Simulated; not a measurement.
# O8W2K4, a composed functional: a self-consistent calculation at fixed positions

Program: an electronic-structure code (development build), plane waves with its own PAW datasets. The cell is a slab in vacuum. It was generated, and needn't be a real material.

## Input

Lengths are in Å, energies in eV and positions fractional. Keys for the starting density, mixing and convergence are left out.

```yaml
crystal:
  lattice:
    - [7.855759, 0.0, 0.0]
    - [3.153614, -11.042392, 0.0]
    - [0.0, 0.0, 10.889168]
  atoms:
    - { symbol: O, position: [0.733247, 0.335591, 0.205951] }
    - { symbol: O, position: [0.485013, 0.996531, 0.200801] }
    - { symbol: W, position: [0.803633, 0.243146, 0.070072] }
    - { symbol: W, position: [0.255405, 0.564124, 0.05066] }
    - { symbol: O, position: [0.796178, 0.707649, 0.277187] }
    - { symbol: O, position: [0.419566, 0.616116, 0.133232] }
    - { symbol: O, position: [0.98227, 0.106719, 0.104396] }
    - { symbol: O, position: [0.155132, 0.46633, 0.14944] }
    - { symbol: O, position: [0.074531, 0.699509, 0.012753] }
    - { symbol: O, position: [0.065555, 0.855301, 0.257257] }
    - { symbol: K, position: [0.774586, 0.575483, 0.073207] }
    - { symbol: K, position: [0.282836, 0.229556, 0.04739] }
    - { symbol: K, position: [0.801523, 0.904326, 0.068985] }
    - { symbol: K, position: [0.260262, 0.897336, 0.050577] }
kpoints:
  mp_grid: { grid: [3, 2, 1], shift: [0.0, 0.5, 0.0] }
magnetization:
  spin_polarized: false
scf:
  occupations: { method: fermi_dirac }
  lower_state_search: "off"
hamiltonian:
  pseudopotentials: { kind: paw }
  xc:
    exchange: { pbe: { weight: 1.0, kappa: 0.715, mu: 0.1494 } }
    correlation: pbesol
basis:
  ecutwfc: 420
```

## Result

- Free energy: -31166.0678 eV per cell, -2226.1477 eV per atom (its zero depends on the PAW datasets)
- Energy extrapolated to zero smearing: -31165.6115 eV per cell
- Valence electrons: 112
- k-points at the start of the run: 3
- Spin: not polarised

Electrons near each atom are the smooth valence density's integral over a sphere (radii in Å: O 0.95, W 1.40, K 1.40). The spheres may overlap, only waves up to 11 Å⁻¹ are summed, and the values aren't ionic charges.

| Atom | Electrons |
|---|---|
| O 1 | 5.54 |
| O 2 | 5.25 |
| W 3 | 12.73 |
| W 4 | 13.08 |
| O 5 | 5.17 |
| O 6 | 5.62 |
| O 7 | 5.58 |
| O 8 | 5.55 |
| O 9 | 5.61 |
| O 10 | 5.18 |
| K 11 | 7.81 |
| K 12 | 7.79 |
| K 13 | 7.81 |
| K 14 | 7.80 |

Long-wave Fourier components of the smooth valence density, as its integral over the cell times exp(-iG·r), in electrons:

| h k l | d, Å | Re | Im |
|---|---|---|---|
| 0 1 0 | 11.042 | -6.71 | 7.64 |
| 0 0 1 | 10.889 | 74.9 | -59.2 |
| 0 1 1 | 7.753 | -2.52 | 1.23 |
| 0 1 -1 | 7.753 | -11.9 | -1.92 |
| 1 0 0 | 7.554 | 15.0 | -2.10 |
| 1 1 0 | 7.228 | 12.5 | 8.14 |
| 1 0 1 | 6.207 | 15.3 | -14.2 |
| 1 0 -1 | 6.207 | 4.94 | -2.35 |
| 1 1 1 | 6.022 | 13.1 | 1.32 |
| 1 1 -1 | 6.022 | 10.8 | 11.4 |
| 1 -1 0 | 5.563 | -8.53 | 2.37 |
| 0 2 0 | 5.521 | -2.21 | -7.19 |
| 0 0 2 | 5.445 | 21.0 | -55.5 |
| 1 2 0 | 5.188 | -13.6 | -13.5 |

This state isn't known to be the ground state.
